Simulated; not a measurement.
# Cu2Bi2Cl4S2, a composed functional: a self-consistent calculation at fixed positions

Program: an electronic-structure code (development build), plane waves with its own PAW datasets. The cell is a crystal's, with a point defect. It was generated, and needn't be a real material.

## Input

Lengths are in Å, energies in eV and positions fractional. Keys for the starting density, mixing and convergence are left out.

```yaml
crystal:
  lattice:
    - [4.15635, -0.003774, 0.002287]
    - [2.084254, -6.549583, -0.036386]
    - [-0.004954, -0.050468, -8.756556]
  atoms:
    - { symbol: Cu, position: [0.345777, 0.350631, 0.755804] }
    - { symbol: Bi, position: [0.654713, 0.638166, 0.243196] }
    - { symbol: Cl, position: [0.375278, 0.268851, 0.434304] }
    - { symbol: Cl, position: [0.639281, 0.737317, 0.921081] }
    - { symbol: Cl, position: [0.645847, 0.710237, 0.596] }
    - { symbol: Cl, position: [0.317451, 0.291828, 0.04502] }
    - { symbol: Cu, position: [0.984827, 0.976522, 0.499427] }
    - { symbol: Bi, position: [0.985184, 0.993357, 0.994845] }
    - { symbol: S, position: [0.9216, 0.141325, 0.760147] }
    - { symbol: S, position: [0.007899, 0.874334, 0.259221] }
kpoints:
  mp_grid: { grid: [5, 3, 2], shift: [0.0, 0.0, 0.5] }
magnetization:
  spin_polarized: false
scf:
  occupations: { method: fermi_dirac, width: 0.0299 }
  lower_state_search: "off"
hamiltonian:
  pseudopotentials: { kind: paw }
  xc:
    exchange: { pbe: { weight: 1.0, kappa: 0.496, mu: 0.1501 } }
    correlation: pbe
total_charge: -1
basis:
  ecutwfc: 420
```

## Result

- Free energy: -43728.5627 eV per cell, -4372.8563 eV per atom (its zero depends on the PAW datasets)
- Energy extrapolated to zero smearing: -43728.5556 eV per cell
- Valence electrons: 109
- k-points at the start of the run: 15
- Spin: not polarised

Electrons near each atom are the smooth valence density's integral over a sphere (radii in Å: Cu 1.40, Bi 1.40, Cl 1.28, S 1.32). The spheres may overlap, only waves up to 11 Å⁻¹ are summed, and the values aren't ionic charges.

| Atom | Electrons |
|---|---|
| Cu 1 | 18.16 |
| Bi 2 | 12.73 |
| Cl 3 | 6.13 |
| Cl 4 | 6.21 |
| Cl 5 | 6.13 |
| Cl 6 | 6.19 |
| Cu 7 | 18.30 |
| Bi 8 | 13.05 |
| S 9 | 5.54 |
| S 10 | 5.57 |

Long-wave Fourier components of the smooth valence density, as its integral over the cell times exp(-iG·r), in electrons:

| h k l | d, Å | Re | Im |
|---|---|---|---|
| 0 0 1 | 8.756 | -2.95 | 7.44 |
| 0 1 0 | 6.547 | 14.1 | -1.95 |
| 0 1 1 | 5.273 | 14.1 | -5.17 |
| 0 1 -1 | 5.215 | -26.1 | 0.67 |
| 0 0 2 | 4.378 | 4.28 | 2.60 |
| 1 1 0 | 3.964 | 10.9 | 11.6 |
| 1 0 0 | 3.959 | 7.06 | -1.27 |
| 0 1 2 | 3.659 | 36.6 | 7.99 |
| 0 1 -2 | 3.620 | 30.5 | 3.79 |
| 1 1 1 | 3.614 | -21.9 | -5.71 |
| 1 0 -1 | 3.614 | -18.7 | 3.31 |
| 1 1 -1 | 3.608 | 7.13 | -0.17 |
| 1 0 1 | 3.602 | 6.87 | -6.41 |
| 0 2 0 | 3.274 | 1.73 | 11.6 |

This state isn't known to be the ground state.
